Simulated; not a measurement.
# LaFeS3, r2SCAN: a self-consistent calculation at fixed positions

Program: an electronic-structure code (development build), plane waves with its own PAW datasets. The cell is a known structure type with other elements put in, at an estimated volume. It was generated, and needn't be a real material.

## Input

Lengths are in Å, energies in eV and positions fractional. Keys for the starting density, mixing and convergence are left out.

```yaml
crystal:
  lattice:
    - [4.45263432, 0.0, 0.0]
    - [0.0, 4.45263432, 0.0]
    - [0.0, 0.0, 4.45263432]
  atoms:
    - { symbol: La, position: [0.0, 0.0, 0.0] }
    - { symbol: Fe, position: [0.5, 0.5, 0.5] }
    - { symbol: S, position: [0.5, 0.5, 0.0] }
    - { symbol: S, position: [0.0, 0.5, 0.5] }
    - { symbol: S, position: [0.5, 0.0, 0.5] }
kpoints:
  mp_grid: { grid: [4, 4, 4], shift: [0.0, 0.0, 0.0] }
magnetization:
  spin_polarized: false
scf:
  occupations: { method: fermi_dirac }
  lower_state_search: "off"
hamiltonian:
  pseudopotentials: { kind: paw }
  xc: r2scan
basis:
  ecutwfc: 500
```

## Result

- Free energy: -13473.2505 eV per cell, -2694.6501 eV per atom (its zero depends on the PAW datasets)
- Energy extrapolated to zero smearing: -13473.1272 eV per cell
- Valence electrons: 45
- k-points at the start of the run: 10
- Spin: not polarised

Electrons near each atom are the smooth valence density's integral over a sphere (radii in Å: La 1.40, Fe 1.40, S 1.32). The spheres may overlap, only waves up to 11 Å⁻¹ are summed, and the values aren't ionic charges.

| Atom | Electrons |
|---|---|
| La 1 | 8.08 |
| Fe 2 | 16.44 |
| S 3 | 5.56 |
| S 4 | 5.56 |
| S 5 | 5.56 |

Long-wave Fourier components of the smooth valence density, as its integral over the cell times exp(-iG·r), in electrons:

| h k l | d, Å | Re | Im |
|---|---|---|---|
| 0 0 1 | 4.453 | -11.2 | 0.00 |
| 0 1 0 | 4.453 | -11.2 | 0.00 |
| 1 0 0 | 4.453 | -11.2 | 0.00 |
| 0 1 1 | 3.148 | 13.1 | 0.00 |
| 0 1 -1 | 3.148 | 13.1 | 0.00 |
| 1 0 1 | 3.148 | 13.1 | 0.00 |
| 1 0 -1 | 3.148 | 13.1 | 0.00 |
| 1 1 0 | 3.148 | 13.1 | 0.00 |
| 1 -1 0 | 3.148 | 13.1 | 0.00 |
| 1 1 1 | 2.571 | -1.62 | 0.00 |
| 1 1 -1 | 2.571 | -1.62 | 0.00 |
| 1 -1 1 | 2.571 | -1.62 | 0.00 |
| 1 -1 -1 | 2.571 | -1.62 | 0.00 |
| 0 0 2 | 2.226 | 15.0 | 0.00 |

This state isn't known to be the ground state.
